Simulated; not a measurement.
# F2Cu2, r2SCAN: a self-consistent calculation at fixed positions

Program: an electronic-structure code (development build), plane waves with its own PAW datasets. The cell is a known structure type with other elements put in, at an estimated volume. It was generated, and needn't be a real material.

## Input

Lengths are in Å, energies in eV and positions fractional. Keys for the starting density, mixing and convergence are left out.

```yaml
crystal:
  lattice:
    - [1.807992, 3.131532, 0.0]
    - [-1.807992, 3.131532, 0.0]
    - [0.0, 0.0, 5.829351]
  atoms:
    - { symbol: F, position: [0.3333, 0.3334, 0.382] }
    - { symbol: F, position: [0.6666, 0.6667, 0.882] }
    - { symbol: Cu, position: [0.3333, 0.3334, 0.0] }
    - { symbol: Cu, position: [0.6666, 0.6667, 0.5] }
kpoints:
  mp_grid: { grid: [6, 6, 3], shift: [0.0, 0.0, 0.5] }
magnetization:
  spin_polarized: false
scf:
  occupations: { method: fermi_dirac, width: 0.0116 }
  lower_state_search: "off"
hamiltonian:
  pseudopotentials: { kind: paw }
  xc: r2scan
basis:
  ecutwfc: 500
```

## Result

- Free energy: -14879.5046 eV per cell, -3719.8761 eV per atom (its zero depends on the PAW datasets)
- Energy extrapolated to zero smearing: -14879.5038 eV per cell
- Valence electrons: 52
- k-points at the start of the run: 26
- Spin: not polarised

Electrons near each atom are the smooth valence density's integral over a sphere (radii in Å: F 0.96, Cu 1.40). The spheres may overlap, only waves up to 11 Å⁻¹ are summed, and the values aren't ionic charges.

| Atom | Electrons |
|---|---|
| F 1 | 6.68 |
| F 2 | 6.68 |
| Cu 3 | 17.99 |
| Cu 4 | 17.99 |

Long-wave Fourier components of the smooth valence density, as its integral over the cell times exp(-iG·r), in electrons:

| h k l | d, Å | Re | Im |
|---|---|---|---|
| 0 1 0 | 3.131 | -20.5 | 0.01 |
| 1 0 0 | 3.131 | -20.5 | -0.01 |
| 1 1 0 | 3.131 | -20.5 | 0.00 |
| 0 0 2 | 2.915 | 29.8 | 10.8 |
| 0 1 1 | 2.759 | -6.11 | -17.7 |
| 0 1 -1 | 2.759 | 6.10 | -17.7 |
| 1 0 1 | 2.759 | -6.10 | -17.7 |
| 1 0 -1 | 2.759 | 6.11 | -17.7 |
| 1 1 1 | 2.759 | 6.11 | 17.7 |
| 1 1 -1 | 2.759 | -6.11 | 17.7 |
| 0 1 2 | 2.134 | -12.5 | -4.22 |
| 0 1 -2 | 2.134 | -12.5 | 4.23 |
| 1 0 2 | 2.134 | -12.5 | -4.23 |
| 1 0 -2 | 2.134 | -12.5 | 4.22 |

This state isn't known to be the ground state.
